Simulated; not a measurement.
# Cs2CaMoO6, r2SCAN: a self-consistent calculation at fixed positions

Program: an electronic-structure code (development build), plane waves with its own PAW datasets. The cell is a known structure type with other elements put in, at an estimated volume. It was generated, and needn't be a real material.

## Input

Lengths are in Å, energies in eV and positions fractional. Keys for the starting density, mixing and convergence are left out.

```yaml
crystal:
  lattice:
    - [0.0, 4.35666, 4.35666]
    - [4.35666, 0.0, 4.35666]
    - [4.35666, 4.35666, 0.0]
  atoms:
    - { symbol: Cs, position: [0.25, 0.25, 0.25] }
    - { symbol: Cs, position: [0.75, 0.75, 0.75] }
    - { symbol: Ca, position: [0.0, 0.0, 0.0] }
    - { symbol: Mo, position: [0.5, 0.5, 0.5] }
    - { symbol: O, position: [0.72814, 0.27186, 0.27186] }
    - { symbol: O, position: [0.27186, 0.72814, 0.27186] }
    - { symbol: O, position: [0.27186, 0.72814, 0.72814] }
    - { symbol: O, position: [0.72814, 0.27186, 0.72814] }
    - { symbol: O, position: [0.27186, 0.27186, 0.72814] }
    - { symbol: O, position: [0.72814, 0.72814, 0.27186] }
kpoints:
  mp_grid: { grid: [4, 4, 4], shift: [0.0, 0.0, 0.0] }
magnetization:
  spin_polarized: false
scf:
  occupations: { method: cold, width: 0.0367 }
  lower_state_search: "off"
hamiltonian:
  pseudopotentials: { kind: paw }
  xc: r2scan
basis:
  ecutwfc: 500
```

## Result

- Free energy: -21575.6683 eV per cell, -2157.5668 eV per atom (its zero depends on the PAW datasets)
- Energy extrapolated to zero smearing: -21575.6699 eV per cell
- Valence electrons: 78
- k-points at the start of the run: 8
- Spin: not polarised

Electrons near each atom are the smooth valence density's integral over a sphere (radii in Å: Cs 1.40, Ca 1.40, Mo 1.40, O 0.95). The spheres may overlap, only waves up to 11 Å⁻¹ are summed, and the values aren't ionic charges.

| Atom | Electrons |
|---|---|
| Cs 1 | 6.73 |
| Cs 2 | 6.73 |
| Ca 3 | 8.53 |
| Mo 4 | 13.07 |
| O 5 | 5.59 |
| O 6 | 5.59 |
| O 7 | 5.59 |
| O 8 | 5.59 |
| O 9 | 5.59 |
| O 10 | 5.59 |

Long-wave Fourier components of the smooth valence density, as its integral over the cell times exp(-iG·r), in electrons:

| h k l | d, Å | Re | Im |
|---|---|---|---|
| 0 0 1 | 5.031 | -7.51 | 0.00 |
| 0 1 0 | 5.031 | -7.51 | 0.00 |
| 1 0 0 | 5.031 | -7.51 | 0.00 |
| 1 1 1 | 5.031 | -7.51 | 0.00 |
| 0 1 1 | 4.357 | 17.7 | 0.00 |
| 1 0 1 | 4.357 | 17.7 | 0.00 |
| 1 1 0 | 4.357 | 17.7 | 0.00 |
| 0 1 -1 | 3.081 | 11.2 | 0.00 |
| 1 0 -1 | 3.081 | 11.2 | 0.00 |
| 1 1 2 | 3.081 | 11.2 | 0.00 |
| 1 2 1 | 3.081 | 11.2 | 0.00 |
| 1 -1 0 | 3.081 | 11.2 | 0.00 |
| 2 1 1 | 3.081 | 11.2 | 0.00 |
| 0 1 2 | 2.627 | -0.36 | 0.00 |

This state isn't known to be the ground state.
